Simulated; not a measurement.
# Dy2Rb2O4H4, r2SCAN: a self-consistent calculation at fixed positions

Program: an electronic-structure code (development build), plane waves with its own PAW datasets. The cell is a known structure type with other elements put in, then strained and with its atoms displaced. It was generated, and needn't be a real material.

## Input

Lengths are in Å, energies in eV and positions fractional. Keys for the starting density, mixing and convergence are left out.

```yaml
crystal:
  lattice:
    - [6.636504, 0.097218, 0.044609]
    - [0.057223, 3.906259, 0.007912]
    - [-2.148669, -0.018485, 6.677771]
  atoms:
    - { symbol: Dy, position: [0.291965, 0.254658, 0.122231] }
    - { symbol: Dy, position: [0.714233, 0.741992, 0.883378] }
    - { symbol: Rb, position: [0.235855, 0.747397, 0.435998] }
    - { symbol: Rb, position: [0.767389, 0.249153, 0.561479] }
    - { symbol: O, position: [0.101988, 0.752742, 0.919645] }
    - { symbol: O, position: [0.894832, 0.250164, 0.091035] }
    - { symbol: H, position: [0.12233, 0.749536, 0.775597] }
    - { symbol: H, position: [0.867157, 0.255131, 0.226107] }
    - { symbol: O, position: [0.560431, 0.751445, 0.167646] }
    - { symbol: O, position: [0.442187, 0.248002, 0.833032] }
    - { symbol: H, position: [0.667506, 0.757999, 0.305213] }
    - { symbol: H, position: [0.331869, 0.233528, 0.70333] }
kpoints:
  mp_grid: { grid: [3, 5, 3], shift: [0.0, 0.5, 0.5] }
magnetization:
  spin_polarized: false
scf:
  occupations: { method: fermi_dirac }
  lower_state_search: standard
hamiltonian:
  pseudopotentials: { kind: paw }
  xc: r2scan
basis:
  ecutwfc: 500
```

## Result

- Free energy: -30124.8328 eV per cell, -2510.4027 eV per atom (its zero depends on the PAW datasets)
- Energy extrapolated to zero smearing: -30124.4679 eV per cell
- Valence electrons: 86
- k-points at the start of the run: 23
- Spin: not polarised

Electrons near each atom are the smooth valence density's integral over a sphere (radii in Å: Dy 1.40, Rb 1.40, O 0.95, H 0.66). The spheres may overlap, only waves up to 11 Å⁻¹ are summed, and the values aren't ionic charges.

| Atom | Electrons |
|---|---|
| Dy 1 | 17.86 |
| Dy 2 | 17.86 |
| Rb 3 | 7.57 |
| Rb 4 | 7.57 |
| O 5 | 5.77 |
| O 6 | 5.80 |
| H 7 | 0.86 |
| H 8 | 0.95 |
| O 9 | 5.79 |
| O 10 | 5.82 |
| H 11 | 0.97 |
| H 12 | 1.04 |

Long-wave Fourier components of the smooth valence density, as its integral over the cell times exp(-iG·r), in electrons:

| h k l | d, Å | Re | Im |
|---|---|---|---|
| 0 0 1 | 6.692 | 27.6 | -0.89 |
| 1 0 0 | 6.329 | -8.30 | 0.36 |
| 1 0 -1 | 5.494 | 13.8 | 0.06 |
| 1 0 1 | 4.034 | -19.3 | 0.72 |
| 0 1 0 | 3.905 | -0.99 | 0.00 |
| 1 0 -2 | 3.411 | 20.1 | 0.51 |
| 0 1 1 | 3.378 | -12.4 | 0.42 |
| 1 1 0 | 3.367 | -15.1 | 0.28 |
| 0 1 -1 | 3.367 | 11.1 | 0.50 |
| 0 0 2 | 3.346 | 6.29 | -0.20 |
| 1 -1 0 | 3.281 | 15.3 | -0.83 |
| 2 0 -1 | 3.264 | -10.5 | -0.02 |
| 1 1 -1 | 3.217 | -15.8 | 0.19 |
| 2 0 0 | 3.165 | -23.1 | 1.02 |

This state isn't known to be the ground state.
